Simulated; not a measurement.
# MgCl2O2H4, HSE06: a self-consistent calculation at fixed positions

Program: an electronic-structure code (development build), plane waves with its own PAW datasets. The cell is strained, with displaced atoms. It was generated, and needn't be a real material.

## Input

Lengths are in Å, energies in eV and positions fractional. Keys for the starting density, mixing and convergence are left out.

```yaml
crystal:
  lattice:
    - [3.773615, 4.375956, 0.090308]
    - [3.626648, -4.248629, 0.056141]
    - [0.471443, -0.005049, -3.515597]
  atoms:
    - { symbol: Mg, position: [0.995128, 0.000945, 0.014492] }
    - { symbol: Cl, position: [0.249791, 0.242028, 0.442613] }
    - { symbol: Cl, position: [0.773252, 0.743453, 0.559932] }
    - { symbol: O, position: [0.214463, 0.759377, 0.008711] }
    - { symbol: O, position: [0.752279, 0.233367, 0.996577] }
    - { symbol: H, position: [0.412141, 0.814898, 0.997977] }
    - { symbol: H, position: [0.194327, 0.581493, 0.004346] }
    - { symbol: H, position: [0.585091, 0.193892, 0.037385] }
    - { symbol: H, position: [0.795309, 0.403932, 0.996027] }
kpoints:
  mp_grid: { grid: [2, 2, 4], shift: [0, 0, 0] }
magnetization:
  spin_polarized: false
scf:
  occupations: { method: fermi_dirac, width: 0.1143 }
hamiltonian:
  pseudopotentials: { kind: paw }
  xc: hse06
basis:
  ecutwfc: 420
```

## Result

The hybrid ran on the mesh above. Its free energy and density were then corrected to a 3×4×5 mesh, by adding the change that a PBE run showed between the two meshes.

- Free energy: -5288.8763 eV per cell, -587.6529 eV per atom (its zero depends on the PAW datasets)
- Valence electrons: 40
- k-points at the start of the run: 12
- Spin: not polarised

Electrons near each atom are the smooth valence density's integral over a sphere (radii in Å: Mg 1.40, Cl 1.28, O 0.95, H 0.66). The spheres may overlap, only waves up to 11 Å⁻¹ are summed, and the values aren't ionic charges.

| Atom | Electrons |
|---|---|
| Mg 1 | 9.27 |
| Cl 2 | 6.28 |
| Cl 3 | 6.29 |
| O 4 | 5.91 |
| O 5 | 6.08 |
| H 6 | 0.70 |
| H 7 | 0.99 |
| H 8 | 1.07 |
| H 9 | 1.09 |

Long-wave Fourier components of the smooth valence density, as its integral over the cell times exp(-iG·r), in electrons:

| h k l | d, Å | Re | Im |
|---|---|---|---|
| 1 0 0 | 5.692 | 10.1 | 0.35 |
| 0 1 0 | 5.500 | 8.86 | -0.09 |
| 1 -1 0 | 4.310 | 5.73 | -1.79 |
| 1 1 0 | 3.675 | 9.29 | 1.76 |
| 0 0 1 | 3.524 | 11.2 | -0.90 |
| 1 0 1 | 3.115 | 4.19 | -0.01 |
| 0 1 1 | 3.095 | 4.90 | -0.90 |
| 1 0 -1 | 2.891 | 9.72 | 0.86 |
| 0 1 -1 | 2.854 | 9.27 | 0.67 |
| 2 0 0 | 2.846 | -8.34 | -0.47 |
| 0 2 0 | 2.750 | -8.19 | -0.97 |
| 1 -1 -1 | 2.738 | -8.54 | 0.61 |
| 1 -1 1 | 2.719 | -8.29 | -0.19 |
| 2 -1 0 | 2.708 | 6.17 | -0.19 |

This state isn't known to be the ground state.
